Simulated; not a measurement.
# Au6RbBaSe4, a composed functional: a self-consistent calculation at fixed positions

Program: an electronic-structure code (development build), plane waves with its own PAW datasets. The cell is a crystal's, with a point defect. It was generated, and needn't be a real material.

## Input

Lengths are in Å, energies in eV and positions fractional. Keys for the starting density, mixing and convergence are left out.

```yaml
crystal:
  lattice:
    - [6.028574, 0.001812, 0.002372]
    - [-3.012718, 5.222079, -0.005297]
    - [0.004054, -0.008115, 10.296082]
  atoms:
    - { symbol: Au, position: [0.500372, 0.99612, 0.001464] }
    - { symbol: Au, position: [0.508508, 0.001648, 0.499996] }
    - { symbol: Au, position: [0.988155, 0.481132, 0.003136] }
    - { symbol: Au, position: [0.01029, 0.516792, 0.497482] }
    - { symbol: Au, position: [0.493854, 0.504473, 0.999333] }
    - { symbol: Au, position: [0.49905, 0.497357, 0.502109] }
    - { symbol: Rb, position: [0.989453, 0.995985, 0.246587] }
    - { symbol: Ba, position: [0.997365, 0.00853, 0.745173] }
    - { symbol: Se, position: [0.662063, 0.33164, 0.163179] }
    - { symbol: Se, position: [0.663261, 0.334328, 0.659177] }
    - { symbol: Se, position: [0.331357, 0.667758, 0.337431] }
    - { symbol: Se, position: [0.335534, 0.672499, 0.840148] }
kpoints:
  mp_grid: { grid: [4, 4, 2], shift: [0.0, 0.0, 0.0] }
magnetization:
  spin_polarized: false
scf:
  occupations: { method: fermi_dirac }
  lower_state_search: "off"
hamiltonian:
  pseudopotentials: { kind: paw }
  xc: { exchange: r2scan, correlation: pbe }
basis:
  ecutwfc: 500
```

## Result

- Free energy: -110127.6898 eV per cell, -9177.3075 eV per atom (its zero depends on the PAW datasets)
- Energy extrapolated to zero smearing: -110127.6307 eV per cell
- Valence electrons: 197
- k-points at the start of the run: 20
- Spin: not polarised

Electrons near each atom are the smooth valence density's integral over a sphere (radii in Å: Au 1.40, Rb 1.40, Ba 1.40, Se 1.40). The spheres may overlap, only waves up to 11 Å⁻¹ are summed, and the values aren't ionic charges.

| Atom | Electrons |
|---|---|
| Au 1 | 17.99 |
| Au 2 | 17.97 |
| Au 3 | 17.95 |
| Au 4 | 17.97 |
| Au 5 | 17.97 |
| Au 6 | 17.98 |
| Rb 7 | 7.48 |
| Ba 8 | 7.30 |
| Se 9 | 15.34 |
| Se 10 | 15.40 |
| Se 11 | 15.35 |
| Se 12 | 15.39 |

Long-wave Fourier components of the smooth valence density, as its integral over the cell times exp(-iG·r), in electrons:

| h k l | d, Å | Re | Im |
|---|---|---|---|
| 0 0 1 | 10.296 | -0.20 | -0.28 |
| 0 1 0 | 5.223 | -46.0 | 0.28 |
| 1 0 0 | 5.223 | -47.4 | 0.54 |
| 1 -1 0 | 5.220 | -46.7 | 2.20 |
| 0 0 2 | 5.148 | 58.4 | -1.39 |
| 0 1 -1 | 4.661 | 0.14 | -1.88 |
| 1 -1 1 | 4.659 | -0.28 | 3.52 |
| 1 0 -1 | 4.658 | -0.40 | 1.53 |
| 1 0 1 | 4.658 | -0.05 | -0.48 |
| 0 1 1 | 4.655 | 0.47 | -1.67 |
| 1 -1 -1 | 4.653 | 0.01 | 1.80 |
| 0 1 -2 | 3.669 | 11.9 | 0.20 |
| 1 -1 2 | 3.668 | -63.8 | 0.23 |
| 1 0 -2 | 3.667 | -63.5 | -0.33 |

This state isn't known to be the ground state.
